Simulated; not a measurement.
# Si3TlPd4, r2SCAN: a self-consistent calculation at fixed positions

Program: an electronic-structure code (development build), plane waves with its own PAW datasets. The cell is a crystal's, with a point defect. It was generated, and needn't be a real material.

## Input

Lengths are in Å, energies in eV and positions fractional. Keys for the starting density, mixing and convergence are left out.

```yaml
crystal:
  lattice:
    - [5.745883, -0.013763, -0.012454]
    - [-0.008286, 3.582159, -0.026384]
    - [-0.013482, -0.04744, 6.187036]
  atoms:
    - { symbol: Si, position: [0.160673, 0.256506, 0.579736] }
    - { symbol: Si, position: [0.28816, 0.769752, 0.082882] }
    - { symbol: Si, position: [0.726885, 0.298692, 0.918092] }
    - { symbol: Tl, position: [0.795914, 0.711674, 0.444735] }
    - { symbol: Pd, position: [0.987833, 0.269898, 0.171161] }
    - { symbol: Pd, position: [0.48204, 0.780406, 0.675338] }
    - { symbol: Pd, position: [0.511859, 0.334719, 0.263217] }
    - { symbol: Pd, position: [0.95594, 0.809438, 0.773601] }
kpoints:
  mp_grid: { grid: [3, 5, 3], shift: [0.5, 0.5, 0.5] }
magnetization:
  spin_polarized: false
scf:
  occupations: { method: fermi_dirac, width: 0.0397 }
  lower_state_search: "off"
hamiltonian:
  pseudopotentials: { kind: paw }
  xc: r2scan
basis:
  ecutwfc: 500
```

## Result

- Free energy: -41317.4440 eV per cell, -5164.6805 eV per atom (its zero depends on the PAW datasets)
- Energy extrapolated to zero smearing: -41317.4357 eV per cell
- Valence electrons: 97
- k-points at the start of the run: 23
- Spin: not polarised

Electrons near each atom are the smooth valence density's integral over a sphere (radii in Å: Si 1.40, Tl 1.40, Pd 1.40). The spheres may overlap, only waves up to 11 Å⁻¹ are summed, and the values aren't ionic charges.

| Atom | Electrons |
|---|---|
| Si 1 | 3.37 |
| Si 2 | 3.32 |
| Si 3 | 3.79 |
| Tl 4 | 12.10 |
| Pd 5 | 17.71 |
| Pd 6 | 17.57 |
| Pd 7 | 17.66 |
| Pd 8 | 17.98 |

Long-wave Fourier components of the smooth valence density, as its integral over the cell times exp(-iG·r), in electrons:

| h k l | d, Å | Re | Im |
|---|---|---|---|
| 0 0 1 | 6.186 | -6.35 | -2.26 |
| 1 0 0 | 5.746 | 2.89 | 12.9 |
| 1 0 -1 | 4.219 | 10.9 | -7.26 |
| 1 0 1 | 4.201 | 13.7 | -2.60 |
| 0 1 0 | 3.582 | -3.34 | 7.19 |
| 0 1 -1 | 3.120 | 39.2 | -28.3 |
| 0 0 2 | 3.093 | -29.6 | -10.7 |
| 0 1 1 | 3.080 | -37.1 | 0.04 |
| 1 -1 0 | 3.046 | 11.4 | -0.39 |
| 1 1 0 | 3.033 | 0.49 | -2.88 |
| 2 0 0 | 2.873 | 35.3 | 11.5 |
| 1 -1 1 | 2.744 | -7.95 | 1.54 |
| 1 1 -1 | 2.740 | 8.92 | 3.91 |
| 1 0 -2 | 2.729 | 9.37 | -0.86 |

This state isn't known to be the ground state.
